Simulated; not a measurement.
# Mo6Tm2Te6, a composed functional: a self-consistent calculation at fixed positions

Program: an electronic-structure code (development build), plane waves with its own PAW datasets. The cell is a known structure type with other elements put in, at an estimated volume. It was generated, and needn't be a real material.

## Input

Lengths are in Å, energies in eV and positions fractional. Keys for the starting density, mixing and convergence are left out.

```yaml
crystal:
  lattice:
    - [9.305925, 0.0, 0.0]
    - [-4.652962, 8.05917, 0.0]
    - [0.0, 0.0, 4.523658]
  atoms:
    - { symbol: Mo, position: [0.176, 0.138, 0.25] }
    - { symbol: Mo, position: [0.038, 0.176, 0.75] }
    - { symbol: Mo, position: [0.862, 0.038, 0.25] }
    - { symbol: Mo, position: [0.824, 0.862, 0.75] }
    - { symbol: Mo, position: [0.962, 0.824, 0.25] }
    - { symbol: Mo, position: [0.138, 0.962, 0.75] }
    - { symbol: Tm, position: [0.6667, 0.3333, 0.25] }
    - { symbol: Tm, position: [0.3334, 0.6667, 0.75] }
    - { symbol: Te, position: [0.068, 0.369, 0.25] }
    - { symbol: Te, position: [0.699, 0.068, 0.75] }
    - { symbol: Te, position: [0.631, 0.699, 0.25] }
    - { symbol: Te, position: [0.932, 0.631, 0.75] }
    - { symbol: Te, position: [0.301, 0.932, 0.25] }
    - { symbol: Te, position: [0.369, 0.301, 0.75] }
kpoints:
  mp_grid: { grid: [3, 3, 4], shift: [0.0, 0.0, 0.0] }
magnetization:
  spin_polarized: false
scf:
  occupations: { method: fermi_dirac, width: 0.0317 }
  lower_state_search: "off"
hamiltonian:
  pseudopotentials: { kind: paw }
  xc: { exchange: slater, correlation: pbe }
basis:
  ecutwfc: 420
```

## Result

- Free energy: -94595.8620 eV per cell, -6756.8473 eV per atom (its zero depends on the PAW datasets)
- Energy extrapolated to zero smearing: -94595.7702 eV per cell
- Valence electrons: 226
- k-points at the start of the run: 15
- Spin: not polarised

Electrons near each atom are the smooth valence density's integral over a sphere (radii in Å: Mo 1.40, Tm 1.40, Te 1.40). The spheres may overlap, only waves up to 11 Å⁻¹ are summed, and the values aren't ionic charges.

| Atom | Electrons |
|---|---|
| Mo 1 | 13.08 |
| Mo 2 | 13.08 |
| Mo 3 | 13.08 |
| Mo 4 | 13.08 |
| Mo 5 | 13.08 |
| Mo 6 | 13.08 |
| Tm 7 | 20.75 |
| Tm 8 | 20.75 |
| Te 9 | 14.23 |
| Te 10 | 14.23 |
| Te 11 | 14.23 |
| Te 12 | 14.23 |
| Te 13 | 14.23 |
| Te 14 | 14.23 |

Long-wave Fourier components of the smooth valence density, as its integral over the cell times exp(-iG·r), in electrons:

| h k l | d, Å | Re | Im |
|---|---|---|---|
| 0 1 0 | 8.059 | 28.9 | 0.00 |
| 1 0 0 | 8.059 | 28.9 | 0.01 |
| 1 -1 0 | 8.059 | 28.9 | 0.01 |
| 1 1 0 | 4.653 | 19.7 | -0.01 |
| 1 -2 0 | 4.653 | 19.7 | -0.01 |
| 2 -1 0 | 4.653 | 19.7 | -0.02 |
| 0 2 0 | 4.030 | -20.4 | 0.00 |
| 2 0 0 | 4.030 | -20.3 | 0.01 |
| 2 -2 0 | 4.030 | -20.3 | 0.01 |
| 0 1 1 | 3.945 | -18.7 | 0.00 |
| 0 1 -1 | 3.945 | 18.7 | 0.00 |
| 1 0 1 | 3.945 | 18.7 | -0.01 |
| 1 0 -1 | 3.945 | -18.7 | 0.01 |
| 1 -1 1 | 3.945 | -18.7 | 0.01 |

This state isn't known to be the ground state.
